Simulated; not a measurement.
# NaO2Rh, HSE06: a self-consistent calculation at fixed positions

Program: an electronic-structure code (development build), plane waves with its own PAW datasets. The cell is strained, with displaced atoms. It was generated, and needn't be a real material.

## Input

Lengths are in Å, energies in eV and positions fractional. Keys for the starting density, mixing and convergence are left out.

```yaml
crystal:
  lattice:
    - [3.120739, 0.034265, -0.012061]
    - [-1.530695, 2.536806, 0.015937]
    - [-0.03994, -1.683505, 4.913271]
  atoms:
    - { symbol: Na, position: [0.993151, 0.984728, 0.996556] }
    - { symbol: O, position: [0.245071, 0.502317, 0.741612] }
    - { symbol: O, position: [0.798799, 0.535769, 0.255476] }
    - { symbol: Rh, position: [0.508581, 0.964038, 0.503083] }
kpoints:
  mp_grid: { grid: [3, 3, 1], shift: [0, 0, 0] }
magnetization:
  spin_polarized: false
scf:
  occupations: { method: gaussian, width: 0.0952 }
hamiltonian:
  pseudopotentials: { kind: paw }
  xc: hse06
basis:
  ecutwfc: 420
```

## Result

The hybrid ran on the mesh above. Its free energy and density were then corrected to a 7×7×4 mesh, by adding the change that a PBE run showed between the two meshes.

- Free energy: -9024.7465 eV per cell, -2256.1866 eV per atom (its zero depends on the PAW datasets)
- Valence electrons: 38
- k-points at the start of the run: 5
- Spin: not polarised

Electrons near each atom are the smooth valence density's integral over a sphere (radii in Å: Na 1.40, O 0.95, Rh 1.40). The spheres may overlap, only waves up to 11 Å⁻¹ are summed, and the values aren't ionic charges.

| Atom | Electrons |
|---|---|
| Na 1 | 9.06 |
| O 2 | 5.73 |
| O 3 | 5.70 |
| Rh 4 | 16.44 |

Long-wave Fourier components of the smooth valence density, as the integral over the cell of the density times exp(-iG·r), in electrons:

| h k l | d, Å | Re | Im |
|---|---|---|---|
| 0 0 1 | 4.920 | -6.57 | 0.42 |
| 1 0 0 | 2.645 | -1.78 | 0.61 |
| 1 -1 0 | 2.600 | -3.19 | 2.23 |
| 1 0 -1 | 2.529 | 7.52 | 0.97 |
| 0 1 -1 | 2.513 | -3.03 | -1.63 |
| 1 -1 1 | 2.474 | 6.86 | -2.74 |
| 0 0 2 | 2.460 | 7.25 | -0.22 |
| 0 1 0 | 2.419 | 6.94 | 3.42 |
| 1 0 1 | 2.171 | 19.6 | -1.03 |
| 1 -1 -1 | 2.156 | 19.4 | -2.52 |
| 0 1 -2 | 2.092 | 18.7 | 1.28 |
| 1 0 -2 | 1.991 | -1.95 | 0.19 |
| 1 -1 2 | 1.956 | -0.10 | 1.99 |
| 0 1 1 | 1.939 | -0.28 | -0.80 |

This state isn't known to be the ground state.
